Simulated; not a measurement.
# SeH2, B3LYP5: a self-consistent calculation at fixed positions

Program: an electronic-structure code (development build), plane waves with its own PAW datasets. The system is an isolated atom, molecule or cluster in a periodic box.

## Input

Lengths are in Å, energies in eV and positions fractional. Keys for the starting density, mixing and convergence are left out.

```yaml
crystal:
  lattice:
    - [9.582566, 0.0, 0.0]
    - [0.0, 10.996646, 0.0]
    - [0.0, 0.0, 9.637637]
  atoms:
    - { symbol: Se, position: [0.456935863, 0.508785546, 0.545675153] }
    - { symbol: H, position: [0.543064137, 0.601822418, 0.460632324] }
    - { symbol: H, position: [0.477535135, 0.398177582, 0.454324847] }
kpoints:
  mp_grid: { grid: [1, 1, 1], shift: [0, 0, 0] }
magnetization:
  spin_polarized: false
scf:
  occupations: { method: fixed }
hamiltonian:
  pseudopotentials: { kind: paw }
  xc: b3lyp5
basis:
  ecutwfc: 420
```

## Result

- Free energy: -5507.3807 eV per cell, -1835.7936 eV per atom (its zero depends on the PAW datasets)
- Valence electrons: 18
- k-points at the start of the run: 1
- Spin: not polarised

Electrons near each atom are the smooth valence density's integral over a sphere (radii in Å: Se 1.40, H 0.66). The spheres may overlap, only waves up to 11 Å⁻¹ are summed, and the values aren't ionic charges.

| Atom | Electrons |
|---|---|
| Se 1 | 15.14 |
| H 2 | 0.64 |
| H 3 | 0.67 |

Long-wave Fourier components of the smooth valence density, as its integral over the cell times exp(-iG·r), in electrons:

| h k l | d, Å | Re | Im |
|---|---|---|---|
| 0 1 0 | 10.997 | -17.0 | 0.86 |
| 0 0 1 | 9.638 | -16.5 | 3.88 |
| 1 0 0 | 9.583 | -16.5 | -3.98 |
| 0 1 1 | 7.248 | 15.4 | -4.64 |
| 0 1 -1 | 7.248 | 15.8 | 3.04 |
| 1 1 0 | 7.224 | 15.7 | 3.11 |
| 1 -1 0 | 7.224 | 15.6 | 4.64 |
| 1 0 1 | 6.795 | 16.2 | 0.10 |
| 1 0 -1 | 6.795 | 14.1 | 7.25 |
| 1 1 1 | 5.781 | -15.3 | 0.80 |
| 1 1 -1 | 5.781 | -13.6 | -6.52 |
| 1 -1 1 | 5.781 | -15.6 | -0.85 |
| 1 -1 -1 | 5.781 | -13.1 | -7.72 |
| 0 2 0 | 5.498 | 14.6 | -1.56 |

This state isn't known to be the ground state.
